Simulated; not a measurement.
# Th2O8Si2, LDA +U: a self-consistent calculation at fixed positions

Program: an electronic-structure code (development build), plane waves with its own PAW datasets. The cell matches entry 1532284 of the Crystallography Open Database, at 1.034 times its volume per atom.

## Input

Lengths are in Å, energies in eV and positions fractional. Keys for the starting density, mixing and convergence are left out.

```yaml
crystal:
  lattice:
    - [-3.539601, 3.539601, 3.195754]
    - [3.539601, -3.539601, 3.195754]
    - [3.539601, 3.539601, -3.195754]
  atoms:
    - { symbol: Th, position: [0.0, 0.0, 0.0] }
    - { symbol: Th, position: [0.75, 0.25, 0.5] }
    - { symbol: O, position: [0.513, 0.347, 0.166] }
    - { symbol: O, position: [0.097, 0.431, 0.334] }
    - { symbol: O, position: [0.181, 0.347, 0.834] }
    - { symbol: O, position: [0.097, 0.763, 0.666] }
    - { symbol: O, position: [0.237, 0.903, 0.334] }
    - { symbol: O, position: [0.653, 0.487, 0.834] }
    - { symbol: O, position: [0.569, 0.903, 0.666] }
    - { symbol: O, position: [0.653, 0.819, 0.166] }
    - { symbol: Si, position: [0.5, 0.5, 0.0] }
    - { symbol: Si, position: [0.25, 0.75, 0.5] }
kpoints:
  mp_grid: { grid: [4, 4, 4], shift: [0.0, 0.0, 0.0] }
magnetization:
  spin_polarized: false
scf:
  occupations: { method: fermi_dirac }
  lower_state_search: "off"
hamiltonian:
  pseudopotentials: { kind: paw }
  xc: lda
  hubbard:
    projectors: all-electron-ortho-atomic
    sites:
      - { species: Th, l: f, u_eff: 2.25 }
      - { species: O, l: p, u_eff: 2.87 }
basis:
  ecutwfc: 420
```

## Result

- Free energy: -31412.6277 eV per cell, -2617.7190 eV per atom (its zero depends on the PAW datasets)
- Energy extrapolated to zero smearing: -31412.6277 eV per cell
- Valence electrons: 80
- k-points at the start of the run: 13
- Spin: not polarised

Electrons near each atom are the smooth valence density's integral over a sphere (radii in Å: Th 1.40, O 0.95, Si 1.40). The spheres may overlap, only waves up to 11 Å⁻¹ are summed, and the values aren't ionic charges.

| Atom | Electrons |
|---|---|
| Th 1 | 8.36 |
| Th 2 | 8.36 |
| O 3 | 5.94 |
| O 4 | 5.94 |
| O 5 | 5.94 |
| O 6 | 5.94 |
| O 7 | 5.94 |
| O 8 | 5.94 |
| O 9 | 5.94 |
| O 10 | 5.94 |
| Si 11 | 9.28 |
| Si 12 | 9.28 |

Eigenvalues of the Hubbard occupation matrices (for one spin):

- Th 1 5f: 0.02 0.03 0.03 0.03 0.04 0.05 0.05
- Th 2 5f: 0.02 0.03 0.03 0.03 0.04 0.05 0.05
- O 3 2p: 0.83 0.86 0.88
- O 4 2p: 0.83 0.86 0.88
- O 5 2p: 0.83 0.86 0.88
- O 6 2p: 0.83 0.86 0.88
- O 7 2p: 0.83 0.86 0.88
- O 8 2p: 0.83 0.86 0.88
- O 9 2p: 0.83 0.86 0.88
- O 10 2p: 0.83 0.86 0.88

Long-wave Fourier components of the smooth valence density, as its integral over the cell times exp(-iG·r), in electrons:

| h k l | d, Å | Re | Im |
|---|---|---|---|
| 0 1 0 | 4.744 | -0.08 | 0.08 |
| 0 1 -1 | 4.744 | -0.08 | -0.08 |
| 1 0 0 | 4.744 | -0.08 | -0.08 |
| 1 0 -1 | 4.744 | -0.08 | 0.08 |
| 1 -1 -1 | 3.540 | 22.9 | 0.00 |
| 1 -1 1 | 3.540 | 22.9 | 0.00 |
| 0 1 1 | 2.837 | -4.63 | -4.63 |
| 0 1 -2 | 2.837 | -4.63 | 4.63 |
| 1 0 1 | 2.837 | -4.63 | 4.63 |
| 1 0 -2 | 2.837 | -4.63 | -4.63 |
| 1 -2 0 | 2.837 | -4.63 | 4.63 |
| 1 -2 1 | 2.837 | -4.63 | -4.63 |
| 2 -1 0 | 2.837 | -4.63 | 4.63 |
| 2 -1 -1 | 2.837 | -4.63 | -4.63 |

This state isn't known to be the ground state.
